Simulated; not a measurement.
# O2Dy2F2, PBE with spin-orbit coupling: a self-consistent calculation at fixed positions

Program: an electronic-structure code (development build), plane waves with its own PAW datasets. The cell is a known structure type with other elements put in, at an estimated volume. It was generated, and needn't be a real material.

## Input

Lengths are in Å, energies in eV and positions fractional. Keys for the starting density, mixing and convergence are left out.

```yaml
crystal:
  lattice:
    - [1.939001, 3.35844, 0.0]
    - [-1.939001, 3.35844, 0.0]
    - [0.0, -2.23896, 6.423253]
  atoms:
    - { symbol: O, position: [0.1218, 0.1218, 0.3654] }
    - { symbol: O, position: [0.8782, 0.8782, 0.6346] }
    - { symbol: Dy, position: [0.2424, 0.2424, 0.7272], spin: 5, spin_axis: [0.5, 0.86602, 0.0] }
    - { symbol: Dy, position: [0.7576, 0.7576, 0.2728], spin: 5, spin_axis: [0.5, 0.86602, 0.0] }
    - { symbol: F, position: [0.3701, 0.3701, 0.1103] }
    - { symbol: F, position: [0.6299, 0.6299, 0.8897] }
kpoints:
  mp_grid: { grid: [5, 5, 3], shift: [0.5, 0.5, 0.5] }
magnetization:
  noncollinear: true
  spin_orbit: true
scf:
  occupations: { method: fermi_dirac }
hamiltonian:
  pseudopotentials: { kind: paw_fr }
  xc: pbe
basis:
  ecutwfc: 420
```

## Result

- Free energy: -23998.0711 eV per cell, -3999.6785 eV per atom (its zero depends on the PAW datasets)
- Energy extrapolated to zero smearing: -23997.8889 eV per cell
- Valence electrons: 66
- k-points at the start of the run: 38
- Spin: spinor wavefunctions
- Total spin moment of the cell: about (-0.5, 6.6, -7.2) μB

Electrons near each atom are the smooth valence density's integral over a sphere (radii in Å: O 0.95, Dy 1.40, F 0.96). The spheres may overlap, only waves up to 11 Å⁻¹ are summed, and the values aren't ionic charges. The spin moments are the program's own, under a smooth weight round each atom that overlaps its neighbours', so an atom can show some of a neighbour's spin and they needn't add up to the total.

| Atom | Electrons | Spin moment (x, y, z), μB |
|---|---|---|
| O 1 | 5.70 | -0.01, 0.11, -0.12 |
| O 2 | 5.70 | -0.01, 0.11, -0.12 |
| Dy 3 | 17.76 | -0.26, 3.13, -3.43 |
| Dy 4 | 17.76 | -0.26, 3.13, -3.43 |
| F 5 | 6.73 | 0.00, 0.04, -0.05 |
| F 6 | 6.73 | 0.00, 0.04, -0.05 |

Long-wave Fourier components of the smooth valence density, as its integral over the cell times exp(-iG·r), in electrons:

| h k l | d, Å | Re | Im |
|---|---|---|---|
| 0 0 1 | 6.423 | -2.39 | 0.00 |
| 0 1 0 | 3.309 | 0.42 | 0.00 |
| 1 0 0 | 3.309 | 0.42 | 0.00 |
| 1 1 -1 | 3.309 | 0.42 | 0.00 |
| 0 0 2 | 3.212 | -24.3 | 0.00 |
| 1 0 -1 | 3.171 | -26.3 | 0.00 |
| 0 1 -1 | 3.171 | -26.3 | 0.00 |
| 1 1 0 | 3.171 | -26.3 | 0.00 |
| 0 1 1 | 2.755 | 4.07 | 0.00 |
| 1 0 1 | 2.755 | 4.07 | 0.00 |
| 1 1 -2 | 2.755 | 4.07 | 0.00 |
| 0 1 -2 | 2.532 | 4.84 | 0.00 |
| 1 0 -2 | 2.532 | 4.84 | 0.00 |
| 1 1 1 | 2.532 | 4.84 | 0.00 |

This state isn't known to be the ground state. An open f shell has many self-consistent states, and a run often ends in a higher one.
